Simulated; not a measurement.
# Y2Sb2Pt2As, PBE: a self-consistent calculation at fixed positions

Program: an electronic-structure code (development build), plane waves with its own PAW datasets. The cell is a crystal's, with a point defect. It was generated, and needn't be a real material.

## Input

Lengths are in Å, energies in eV and positions fractional. Keys for the starting density, mixing and convergence are left out.

```yaml
crystal:
  lattice:
    - [-3.434969, 0.107811, 3.422776]
    - [3.475567, 0.28639, 3.463375]
    - [0.178579, 6.702407, 0.394201]
  atoms:
    - { symbol: "Y", position: [0.03915, 0.988342, 0.517956] }
    - { symbol: "Y", position: [0.449589, 0.549356, 0.990273] }
    - { symbol: Sb, position: [0.969696, 0.95245, 0.988277] }
    - { symbol: Sb, position: [0.506666, 0.504055, 0.440201] }
    - { symbol: Pt, position: [0.977258, 0.46535, 0.254952] }
    - { symbol: Pt, position: [0.477613, 0.978962, 0.751311] }
    - { symbol: As, position: [0.518313, 0.047945, 0.29902] }
kpoints:
  mp_grid: { grid: [4, 4, 3], shift: [0.0, 0.5, 0.5] }
magnetization:
  spin_polarized: false
scf:
  occupations: { method: fermi_dirac }
  lower_state_search: "off"
hamiltonian:
  pseudopotentials: { kind: paw }
  xc: pbe
basis:
  ecutwfc: 420
```

## Result

- Free energy: -50571.6783 eV per cell, -7224.5255 eV per atom (its zero depends on the PAW datasets)
- Energy extrapolated to zero smearing: -50571.6190 eV per cell
- Valence electrons: 103
- k-points at the start of the run: 24
- Spin: not polarised

Electrons near each atom are the smooth valence density's integral over a sphere (radii in Å: Y 1.40, Sb 1.40, Pt 1.40, As 1.40). The spheres may overlap, only waves up to 11 Å⁻¹ are summed, and the values aren't ionic charges.

| Atom | Electrons |
|---|---|
| Y 1 | 9.06 |
| Y 2 | 9.07 |
| Sb 3 | 13.13 |
| Sb 4 | 13.29 |
| Pt 5 | 17.11 |
| Pt 6 | 17.12 |
| As 7 | 14.28 |

Long-wave Fourier components of the smooth valence density, as its integral over the cell times exp(-iG·r), in electrons:

| h k l | d, Å | Re | Im |
|---|---|---|---|
| 0 0 1 | 6.662 | -3.58 | -15.3 |
| 0 1 0 | 4.880 | 12.3 | 1.84 |
| 1 0 0 | 4.845 | -12.6 | -0.21 |
| 0 1 1 | 4.180 | -4.51 | 27.3 |
| 1 0 1 | 4.006 | 15.9 | -9.80 |
| 1 0 -1 | 3.837 | 5.04 | 10.8 |
| 0 1 -1 | 3.732 | 12.2 | -14.5 |
| 1 -1 0 | 3.452 | -4.87 | -0.73 |
| 1 1 0 | 3.425 | -2.68 | -0.34 |
| 0 0 2 | 3.331 | -4.48 | 14.6 |
| 1 1 1 | 3.200 | 5.55 | 11.8 |
| 1 -1 -1 | 3.131 | 4.02 | -3.15 |
| 1 -1 1 | 3.002 | 2.15 | 12.0 |
| 0 1 2 | 2.917 | -4.76 | 6.51 |

This state isn't known to be the ground state.
